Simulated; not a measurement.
# Ba3Br16La4, a composed functional: a self-consistent calculation at fixed positions

Program: an electronic-structure code (development build), plane waves with its own PAW datasets. The cell is a crystal's, with a point defect. It was generated, and needn't be a real material.

## Input

Lengths are in Å, energies in eV and positions fractional. Keys for the starting density, mixing and convergence are left out.

```yaml
crystal:
  lattice:
    - [2.016066, -6.906697, 3.981366]
    - [13.417567, 0.611051, -0.56001]
    - [2.635837, 7.124367, 3.965483]
  atoms:
    - { symbol: Ba, position: [0.345245, 0.133042, 0.624703] }
    - { symbol: Ba, position: [0.63464, 0.363064, 0.372086] }
    - { symbol: Ba, position: [0.643839, 0.861423, 0.382652] }
    - { symbol: Br, position: [0.372181, 0.142353, 0.257966] }
    - { symbol: Br, position: [0.348786, 0.643558, 0.249937] }
    - { symbol: Br, position: [0.765503, 0.113078, 0.63393] }
    - { symbol: Br, position: [0.773217, 0.600839, 0.662992] }
    - { symbol: Br, position: [0.621381, 0.364932, 0.73742] }
    - { symbol: Br, position: [0.629129, 0.875649, 0.757391] }
    - { symbol: Br, position: [0.245552, 0.380745, 0.382007] }
    - { symbol: Br, position: [0.235553, 0.888358, 0.365964] }
    - { symbol: Br, position: [0.942581, 0.200703, 0.279715] }
    - { symbol: Br, position: [0.959484, 0.695137, 0.309506] }
    - { symbol: Br, position: [0.695607, 0.050949, 0.037921] }
    - { symbol: Br, position: [0.717814, 0.536523, 0.074548] }
    - { symbol: Br, position: [0.034676, 0.302505, 0.691365] }
    - { symbol: Br, position: [0.065173, 0.803831, 0.700422] }
    - { symbol: Br, position: [0.303768, 0.453043, 0.947198] }
    - { symbol: Br, position: [0.291211, 0.95649, 0.941986] }
    - { symbol: La, position: [0.019269, 0.377258, 0.008922] }
    - { symbol: La, position: [0.006273, 0.870366, 0.000294] }
    - { symbol: La, position: [0.992716, 0.121428, 0.011233] }
    - { symbol: La, position: [0.990018, 0.615598, 0.002034] }
kpoints:
  mp_grid: { grid: [3, 2, 3], shift: [0.5, 0.5, 0.0] }
magnetization:
  spin_polarized: false
scf:
  occupations: { method: fermi_dirac }
  lower_state_search: "off"
hamiltonian:
  pseudopotentials: { kind: paw }
  xc: { exchange: r2scan, correlation: pbe }
basis:
  ecutwfc: 500
```

## Result

- Free energy: -87679.0553 eV per cell, -3812.1328 eV per atom (its zero depends on the PAW datasets)
- Energy extrapolated to zero smearing: -87679.0457 eV per cell
- Valence electrons: 186
- k-points at the start of the run: 9
- Spin: not polarised

Electrons near each atom are the smooth valence density's integral over a sphere (radii in Å: Ba 1.40, Br 1.40, La 1.40). The spheres may overlap, only waves up to 11 Å⁻¹ are summed, and the values aren't ionic charges.

| Atom | Electrons |
|---|---|
| Ba 1 | 7.35 |
| Ba 2 | 7.36 |
| Ba 3 | 7.31 |
| Br 4 | 6.18 |
| Br 5 | 6.15 |
| Br 6 | 6.21 |
| Br 7 | 6.21 |
| Br 8 | 6.14 |
| Br 9 | 6.18 |
| Br 10 | 6.21 |
| Br 11 | 6.16 |
| Br 12 | 6.21 |
| Br 13 | 6.12 |
| Br 14 | 6.21 |
| Br 15 | 6.17 |
| Br 16 | 6.18 |
| Br 17 | 6.13 |
| Br 18 | 6.16 |
| Br 19 | 6.19 |
| La 20 | 8.21 |
| La 21 | 8.16 |
| La 22 | 8.18 |
| La 23 | 8.21 |

Long-wave Fourier components of the smooth valence density, as its integral over the cell times exp(-iG·r), in electrons:

| h k l | d, Å | Re | Im |
|---|---|---|---|
| 0 1 0 | 11.836 | 5.24 | -8.23 |
| 0 1 1 | 7.749 | -0.42 | 9.33 |
| 1 1 0 | 7.323 | -7.11 | 0.85 |
| 0 0 1 | 7.042 | 17.3 | -5.61 |
| 1 0 0 | 7.021 | 22.6 | 4.17 |
| 1 0 -1 | 6.994 | 38.6 | -4.75 |
| 1 -1 -1 | 6.237 | -6.10 | 4.90 |
| 0 2 1 | 6.039 | 16.2 | -2.36 |
| 0 2 0 | 5.918 | -0.04 | 7.75 |
| 1 1 -1 | 5.827 | 3.69 | 5.18 |
| 1 2 0 | 5.654 | -9.72 | -4.79 |
| 1 -1 0 | 5.256 | -1.30 | -8.05 |
| 0 1 -1 | 5.133 | -5.66 | -0.29 |
| 1 -2 -1 | 4.701 | -10.7 | 2.65 |

This state isn't known to be the ground state.
